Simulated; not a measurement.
# C3Al6Ni2, a composed functional: a self-consistent calculation at fixed positions

Program: an electronic-structure code (development build), plane waves with its own PAW datasets. The cell is a known structure type with other elements put in, at an estimated volume. It was generated, and needn't be a real material.

## Input

Lengths are in Å, energies in eV and positions fractional. Keys for the starting density, mixing and convergence are left out.

```yaml
crystal:
  lattice:
    - [1.64846462, 2.85522396, 0.0]
    - [-1.64846462, 2.85522396, 0.0]
    - [0.0, -1.9034793, 13.5443401]
  atoms:
    - { symbol: C, position: [0.0, 0.0, 0.0] }
    - { symbol: Al, position: [0.8079, 0.8079, 0.4237] }
    - { symbol: Al, position: [0.1921, 0.1921, 0.5763] }
    - { symbol: Al, position: [0.6909, 0.6909, 0.0727] }
    - { symbol: Al, position: [0.3091, 0.3091, 0.9273] }
    - { symbol: C, position: [0.1346, 0.1346, 0.4038] }
    - { symbol: C, position: [0.8654, 0.8654, 0.5962] }
    - { symbol: Al, position: [0.0843, 0.0843, 0.2529] }
    - { symbol: Al, position: [0.9157, 0.9157, 0.7471] }
    - { symbol: Ni, position: [0.7402, 0.7402, 0.2206] }
    - { symbol: Ni, position: [0.2598, 0.2598, 0.7794] }
kpoints:
  mp_grid: { grid: [6, 6, 2], shift: [0.5, 0.5, 0.5] }
magnetization:
  spin_polarized: false
scf:
  occupations: { method: fermi_dirac }
  lower_state_search: "off"
hamiltonian:
  pseudopotentials: { kind: paw }
  xc: { exchange: { b88: 0.74, slater: 0.26 }, correlation: pbe }
basis:
  ecutwfc: 420
```

## Result

- Free energy: -15554.8764 eV per cell, -1414.0797 eV per atom (its zero depends on the PAW datasets)
- Energy extrapolated to zero smearing: -15554.8528 eV per cell
- Valence electrons: 66
- k-points at the start of the run: 21
- Spin: not polarised

Electrons near each atom are the smooth valence density's integral over a sphere (radii in Å: C 1.06, Al 1.40, Ni 1.38). The spheres may overlap, only waves up to 11 Å⁻¹ are summed, and the values aren't ionic charges.

| Atom | Electrons |
|---|---|
| C 1 | 3.87 |
| Al 2 | 3.11 |
| Al 3 | 3.11 |
| Al 4 | 2.86 |
| Al 5 | 2.86 |
| C 6 | 4.03 |
| C 7 | 4.03 |
| Al 8 | 3.95 |
| Al 9 | 3.95 |
| Ni 10 | 18.61 |
| Ni 11 | 18.61 |

Long-wave Fourier components of the smooth valence density, as its integral over the cell times exp(-iG·r), in electrons:

| h k l | d, Å | Re | Im |
|---|---|---|---|
| 0 0 1 | 13.544 | 3.91 | 0.00 |
| 0 0 2 | 6.772 | -24.7 | 0.00 |
| 0 0 3 | 4.515 | -11.6 | 0.00 |
| 0 0 4 | 3.386 | 20.4 | 0.00 |
| 0 1 0 | 2.848 | 4.51 | 0.00 |
| 1 1 -1 | 2.848 | 4.50 | 0.00 |
| 1 0 0 | 2.848 | 4.51 | 0.00 |
| 0 1 -1 | 2.827 | -25.3 | 0.00 |
| 1 0 -1 | 2.827 | -25.3 | 0.00 |
| 1 1 0 | 2.827 | -25.3 | 0.00 |
| 0 1 1 | 2.749 | 23.0 | 0.00 |
| 1 1 -2 | 2.749 | 23.0 | 0.00 |
| 1 0 1 | 2.749 | 23.0 | 0.00 |
| 0 0 5 | 2.709 | 27.7 | 0.00 |

This state isn't known to be the ground state.
